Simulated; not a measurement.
# AlC, r2SCAN: a self-consistent calculation at fixed positions

Program: an electronic-structure code (development build), plane waves with its own PAW datasets. The system is an isolated atom, molecule or cluster in a periodic box.

## Input

Lengths are in Å, energies in eV and positions fractional. Keys for the starting density, mixing and convergence are left out.

```yaml
crystal:
  lattice:
    - [9.075417, 0.0, 0.0]
    - [0.0, 8.984023, 0.0]
    - [0.0, 0.0, 9.834911]
  atoms:
    - { symbol: Al, position: [0.430922106, 0.435283672, 0.567234633], spin: 0.5 }
    - { symbol: C, position: [0.569077894, 0.564716328, 0.432765367], spin: 0.5 }
kpoints:
  mp_grid: { grid: [1, 1, 1], shift: [0.0, 0.0, 0.0] }
magnetization:
  spin_polarized: true
scf:
  occupations: { method: gaussian, width: 0.1135 }
hamiltonian:
  pseudopotentials: { kind: paw }
  xc: r2scan
basis:
  ecutwfc: 500
```

## Result

- Free energy: -784.3554 eV per cell, -392.1777 eV per atom (its zero depends on the PAW datasets)
- Energy extrapolated to zero smearing: -784.3554 eV per cell
- Valence electrons: 7
- k-points at the start of the run: 1
- Spin: collinear
- Total spin moment of the cell: about 3.0 μB

Electrons near each atom are the smooth valence density's integral over a sphere (radii in Å: Al 1.40, C 1.06). The spheres may overlap, only waves up to 11 Å⁻¹ are summed, and the values aren't ionic charges. The spin moments are the program's own, from other spheres that don't overlap.

| Atom | Electrons | Spin moment, μB |
|---|---|---|
| Al 1 | 1.66 | 0.08 |
| C 2 | 3.14 | 1.52 |

Long-wave Fourier components of the smooth valence density, as its integral over the cell times exp(-iG·r), in electrons:

| h k l | d, Å | Re | Im |
|---|---|---|---|
| 0 0 1 | 9.835 | -5.75 | -0.66 |
| 1 0 0 | 9.075 | -5.62 | 0.69 |
| 0 1 0 | 8.984 | -5.69 | 0.64 |
| 1 0 1 | 6.670 | 5.68 | -0.02 |
| 1 0 -1 | 6.670 | 3.62 | -1.35 |
| 0 1 1 | 6.633 | 5.67 | 0.02 |
| 0 1 -1 | 6.633 | 3.73 | -1.31 |
| 1 1 0 | 6.385 | 3.62 | -1.34 |
| 1 -1 0 | 6.385 | 5.57 | -0.05 |
| 1 1 1 | 5.355 | -4.63 | 0.70 |
| 1 1 -1 | 5.355 | -1.42 | 1.88 |
| 1 -1 1 | 5.355 | -4.68 | -0.67 |
| 1 -1 -1 | 5.355 | -4.56 | 0.75 |
| 0 0 2 | 4.918 | 3.12 | 1.36 |

This state isn't known to be the ground state.
